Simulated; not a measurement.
# Pd4Sb4Te4, a composed functional: a self-consistent calculation at fixed positions

Program: an electronic-structure code (development build), plane waves with its own PAW datasets. The cell is a known structure type with other elements put in, then strained and with its atoms displaced. It was generated, and needn't be a real material.

## Input

Lengths are in Å, energies in eV and positions fractional. Keys for the starting density, mixing and convergence are left out.

```yaml
crystal:
  lattice:
    - [6.650729, 0.029613, -0.000537]
    - [0.029613, 6.556796, -0.016105]
    - [-0.000537, -0.016105, 6.592136]
  atoms:
    - { symbol: Pd, position: [0.991102, 0.004477, 0.012924] }
    - { symbol: Pd, position: [0.506877, 0.037652, 0.497843] }
    - { symbol: Pd, position: [0.526124, 0.504354, 0.026077] }
    - { symbol: Pd, position: [0.994096, 0.500019, 0.519668] }
    - { symbol: Sb, position: [0.647994, 0.636023, 0.643986] }
    - { symbol: Sb, position: [0.859513, 0.352097, 0.126826] }
    - { symbol: Sb, position: [0.115626, 0.852267, 0.393798] }
    - { symbol: Sb, position: [0.379475, 0.134713, 0.863773] }
    - { symbol: Te, position: [0.396338, 0.350324, 0.361651] }
    - { symbol: Te, position: [0.154492, 0.609753, 0.851827] }
    - { symbol: Te, position: [0.870179, 0.108466, 0.643102] }
    - { symbol: Te, position: [0.616189, 0.868274, 0.126087] }
kpoints:
  mp_grid: { grid: [3, 3, 3], shift: [0.0, 0.0, 0.5] }
magnetization:
  spin_polarized: false
scf:
  occupations: { method: fermi_dirac, width: 0.0526 }
  lower_state_search: "off"
hamiltonian:
  pseudopotentials: { kind: paw }
  xc:
    exchange: { pbe: { weight: 1.0, kappa: 0.464, mu: 0.2705 } }
    correlation: pbe
basis:
  ecutwfc: 420
```

## Result

- Free energy: -82061.2846 eV per cell, -6838.4404 eV per atom (its zero depends on the PAW datasets)
- Energy extrapolated to zero smearing: -82061.2597 eV per cell
- Valence electrons: 196
- k-points at the start of the run: 14
- Spin: not polarised

Electrons near each atom are the smooth valence density's integral over a sphere (radii in Å: Pd 1.40, Sb 1.40, Te 1.40). The spheres may overlap, only waves up to 11 Å⁻¹ are summed, and the values aren't ionic charges.

| Atom | Electrons |
|---|---|
| Pd 1 | 17.36 |
| Pd 2 | 17.56 |
| Pd 3 | 17.55 |
| Pd 4 | 17.45 |
| Sb 5 | 13.02 |
| Sb 6 | 13.10 |
| Sb 7 | 13.04 |
| Sb 8 | 13.04 |
| Te 9 | 14.24 |
| Te 10 | 14.11 |
| Te 11 | 14.15 |
| Te 12 | 14.15 |

Long-wave Fourier components of the smooth valence density, as its integral over the cell times exp(-iG·r), in electrons:

| h k l | d, Å | Re | Im |
|---|---|---|---|
| 1 0 0 | 6.651 | -3.07 | 7.28 |
| 0 0 1 | 6.592 | -0.34 | 2.04 |
| 0 1 0 | 6.556 | 0.91 | -4.68 |
| 1 1 0 | 4.690 | 1.23 | 7.10 |
| 1 0 -1 | 4.682 | -5.73 | -4.85 |
| 1 0 1 | 4.681 | -1.62 | 9.45 |
| 0 1 -1 | 4.660 | 1.42 | 1.87 |
| 1 -1 0 | 4.648 | 0.20 | -3.03 |
| 0 1 1 | 4.637 | -3.81 | 0.14 |
| 1 1 -1 | 3.828 | 28.9 | -4.58 |
| 1 1 1 | 3.815 | 26.3 | -14.5 |
| 1 -1 1 | 3.805 | 23.4 | 5.02 |
| 1 -1 -1 | 3.793 | 30.3 | 13.8 |
| 2 0 0 | 3.325 | 46.0 | -2.18 |

This state isn't known to be the ground state.
